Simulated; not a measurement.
# ScSb, a composed functional with spin-orbit coupling: a self-consistent calculation at fixed positions

Program: an electronic-structure code (development build), plane waves with its own PAW datasets. The cell is a known structure type with other elements put in, at an estimated volume. It was generated, and needn't be a real material.

## Input

Lengths are in Å, energies in eV and positions fractional. Keys for the starting density, mixing and convergence are left out.

```yaml
crystal:
  lattice:
    - [0.0, 3.060205, 3.060205]
    - [3.060205, 0.0, 3.060205]
    - [3.060205, 3.060205, 0.0]
  atoms:
    - { symbol: Sc, position: [0.0, 0.0, 0.0] }
    - { symbol: Sb, position: [0.5, 0.5, 0.5] }
kpoints:
  mp_grid: { grid: [3, 3, 3], shift: [0, 0, 0] }
magnetization:
  noncollinear: true
  spin_orbit: true
scf:
  occupations: { method: gaussian, width: 0.2005 }
hamiltonian:
  pseudopotentials: { kind: paw_fr }
  xc:
    exchange: pbe
    correlation: pbe
    exx: { coeff: 0.489, omega: 0.222 }
basis:
  ecutwfc: 420
```

## Result

The hybrid ran on the mesh above. Its free energy and density were then corrected to a 5×5×5 mesh, by adding the change that a PBE run showed between the two meshes.

- Free energy: -8624.7235 eV per cell, -4312.3618 eV per atom (its zero depends on the PAW datasets)
- Valence electrons: 26
- k-points at the start of the run: 4
- Spin: spinor wavefunctions, with every site's spin moment under 0.01 μB

Electrons near each atom are the smooth valence density's integral over a sphere (radii in Å: Sc 1.40, Sb 1.40). The spheres may overlap, only waves up to 11 Å⁻¹ are summed, and the values aren't ionic charges.

| Atom | Electrons |
|---|---|
| Sc 1 | 9.15 |
| Sb 2 | 13.26 |

Long-wave Fourier components of the smooth valence density, as its integral over the cell times exp(-iG·r), in electrons:

| h k l | d, Å | Re | Im |
|---|---|---|---|
| 0 0 1 | 3.534 | -3.19 | 0.00 |
| 0 1 0 | 3.534 | -3.19 | 0.00 |
| 1 0 0 | 3.534 | -3.19 | 0.00 |
| 1 1 1 | 3.534 | -3.19 | 0.00 |
| 0 1 1 | 3.060 | 15.3 | 0.00 |
| 1 0 1 | 3.060 | 15.3 | 0.00 |
| 1 1 0 | 3.060 | 15.3 | 0.00 |
| 0 1 -1 | 2.164 | 10.8 | 0.00 |
| 1 0 -1 | 2.164 | 10.8 | 0.00 |
| 1 1 2 | 2.164 | 10.8 | 0.00 |
| 1 2 1 | 2.164 | 10.8 | 0.00 |
| 1 -1 0 | 2.164 | 10.8 | 0.00 |
| 2 1 1 | 2.164 | 10.8 | 0.00 |
| 1 1 -1 | 1.845 | -1.60 | 0.00 |

This state isn't known to be the ground state.
